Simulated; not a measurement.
# Fe8Yb4, PBE: a self-consistent calculation at fixed positions

Program: an electronic-structure code (development build), plane waves with its own PAW datasets. The cell is strained, with displaced atoms. It was generated, and needn't be a real material.

## Input

Lengths are in Å, energies in eV and positions fractional. Keys for the starting density, mixing and convergence are left out.

```yaml
crystal:
  lattice:
    - [-3.692393, -0.031392, 3.600279]
    - [3.62349, -0.025499, 3.531377]
    - [0.005892, 7.167039, -0.056891]
  atoms:
    - { symbol: Fe, position: [0.031739, 0.303468, 0.620416] }
    - { symbol: Fe, position: [0.491363, 0.739625, 0.1263] }
    - { symbol: Fe, position: [0.238288, 0.526545, 0.864577] }
    - { symbol: Fe, position: [0.795972, 0.980156, 0.386464] }
    - { symbol: Fe, position: [0.235292, 0.977928, 0.366458] }
    - { symbol: Fe, position: [0.745149, 0.460705, 0.877273] }
    - { symbol: Fe, position: [0.960601, 0.779766, 0.625333] }
    - { symbol: Fe, position: [0.485261, 0.254881, 0.165542] }
    - { symbol: Yb, position: [0.006794, 0.97798, 0.953834] }
    - { symbol: Yb, position: [0.47908, 0.523502, 0.490788] }
    - { symbol: Yb, position: [0.996787, 0.482417, 0.206653] }
    - { symbol: Yb, position: [0.451219, 0.015734, 0.730378] }
kpoints:
  mp_grid: { grid: [4, 4, 3], shift: [0.5, 0.5, 0.5] }
magnetization:
  spin_polarized: false
scf:
  occupations: { method: fermi_dirac }
  lower_state_search: "off"
hamiltonian:
  pseudopotentials: { kind: paw }
  xc: pbe
basis:
  ecutwfc: 420
```

## Result

- Free energy: -91019.6581 eV per cell, -7584.9715 eV per atom (its zero depends on the PAW datasets)
- Energy extrapolated to zero smearing: -91019.0835 eV per cell
- Valence electrons: 224
- k-points at the start of the run: 24
- Spin: not polarised

Electrons near each atom are the smooth valence density's integral over a sphere (radii in Å: Fe 1.40, Yb 1.40). The spheres may overlap, only waves up to 11 Å⁻¹ are summed, and the values aren't ionic charges.

| Atom | Electrons |
|---|---|
| Fe 1 | 15.89 |
| Fe 2 | 15.75 |
| Fe 3 | 15.93 |
| Fe 4 | 15.90 |
| Fe 5 | 15.90 |
| Fe 6 | 15.74 |
| Fe 7 | 16.04 |
| Fe 8 | 15.75 |
| Yb 9 | 22.34 |
| Yb 10 | 22.29 |
| Yb 11 | 22.27 |
| Yb 12 | 22.29 |

Long-wave Fourier components of the smooth valence density, as its integral over the cell times exp(-iG·r), in electrons:

| h k l | d, Å | Re | Im |
|---|---|---|---|
| 0 0 1 | 7.166 | -1.74 | 3.76 |
| 1 0 0 | 5.155 | 6.45 | -11.4 |
| 0 1 0 | 5.058 | -2.98 | 4.70 |
| 1 0 -1 | 4.210 | 3.71 | -4.88 |
| 1 0 1 | 4.160 | 10.4 | 6.99 |
| 0 1 -1 | 4.152 | -5.94 | -7.95 |
| 0 1 1 | 4.112 | -6.63 | 4.94 |
| 1 -1 0 | 3.657 | 4.64 | -3.81 |
| 0 0 2 | 3.583 | -6.43 | -0.47 |
| 1 1 0 | 3.565 | 3.57 | -2.25 |
| 1 -1 -1 | 3.260 | -16.4 | -5.17 |
| 1 -1 1 | 3.256 | -6.66 | -6.95 |
| 1 1 -1 | 3.212 | 2.63 | -1.43 |
| 1 1 1 | 3.172 | 1.48 | -4.71 |

This state isn't known to be the ground state.
